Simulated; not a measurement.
# Yb2V2O8, r2SCAN: a self-consistent calculation at fixed positions

Program: an electronic-structure code (development build), plane waves with its own PAW datasets. The cell is a known structure type with other elements put in, at an estimated volume. It was generated, and needn't be a real material.

## Input

Lengths are in Å, energies in eV and positions fractional. Keys for the starting density, mixing and convergence are left out.

```yaml
crystal:
  lattice:
    - [-3.599546, 3.599546, 3.150583]
    - [3.599546, -3.599546, 3.150583]
    - [3.599546, 3.599546, -3.150583]
  atoms:
    - { symbol: Yb, position: [0.0, 0.0, 0.0] }
    - { symbol: Yb, position: [0.75, 0.25, 0.5] }
    - { symbol: V, position: [0.5, 0.5, 0.0] }
    - { symbol: V, position: [0.25, 0.75, 0.5] }
    - { symbol: O, position: [0.514, 0.332, 0.182] }
    - { symbol: O, position: [0.082, 0.4, 0.318] }
    - { symbol: O, position: [0.15, 0.332, 0.818] }
    - { symbol: O, position: [0.082, 0.764, 0.682] }
    - { symbol: O, position: [0.236, 0.918, 0.318] }
    - { symbol: O, position: [0.668, 0.486, 0.818] }
    - { symbol: O, position: [0.6, 0.918, 0.682] }
    - { symbol: O, position: [0.668, 0.85, 0.182] }
kpoints:
  mp_grid: { grid: [4, 4, 4], shift: [0.0, 0.0, 0.0] }
magnetization:
  spin_polarized: false
scf:
  occupations: { method: tetrahedron }
hamiltonian:
  pseudopotentials: { kind: paw }
  xc: r2scan
basis:
  ecutwfc: 500
```

## Result

- Free energy: -38008.8219 eV per cell, -3167.4018 eV per atom (its zero depends on the PAW datasets)
- Valence electrons: 122
- k-points at the start of the run: 36 (the crystal's symmetry wasn't imposed)
- Spin: not polarised

Electrons near each atom are the smooth valence density's integral over a sphere (radii in Å: Yb 1.40, V 1.40, O 0.95). The spheres may overlap, only waves up to 11 Å⁻¹ are summed, and the values aren't ionic charges.

| Atom | Electrons |
|---|---|
| Yb 1 | 21.85 |
| Yb 2 | 21.85 |
| V 3 | 15.20 |
| V 4 | 15.20 |
| O 5 | 5.77 |
| O 6 | 5.77 |
| O 7 | 5.77 |
| O 8 | 5.77 |
| O 9 | 5.77 |
| O 10 | 5.77 |
| O 11 | 5.77 |
| O 12 | 5.77 |

Long-wave Fourier components of the smooth valence density, as its integral over the cell times exp(-iG·r), in electrons:

| h k l | d, Å | Re | Im |
|---|---|---|---|
| 1 0 0 | 4.742 | 7.48 | 7.48 |
| 0 1 0 | 4.742 | 7.48 | -7.48 |
| 0 1 -1 | 4.742 | 7.48 | 7.48 |
| 1 0 -1 | 4.742 | 7.48 | -7.48 |
| 1 -1 1 | 3.599 | 60.7 | 0.00 |
| 1 -1 -1 | 3.599 | 60.7 | 0.00 |
| 1 0 1 | 2.867 | 0.86 | -0.86 |
| 0 1 1 | 2.867 | 0.86 | 0.86 |
| 0 1 -2 | 2.867 | 0.86 | -0.86 |
| 1 0 -2 | 2.867 | 0.86 | 0.86 |
| 1 -2 0 | 2.867 | 0.86 | -0.86 |
| 1 -2 1 | 2.867 | 0.86 | 0.86 |
| 2 -1 0 | 2.867 | 0.86 | -0.86 |
| 2 -1 -1 | 2.867 | 0.86 | 0.86 |

This state isn't known to be the ground state.
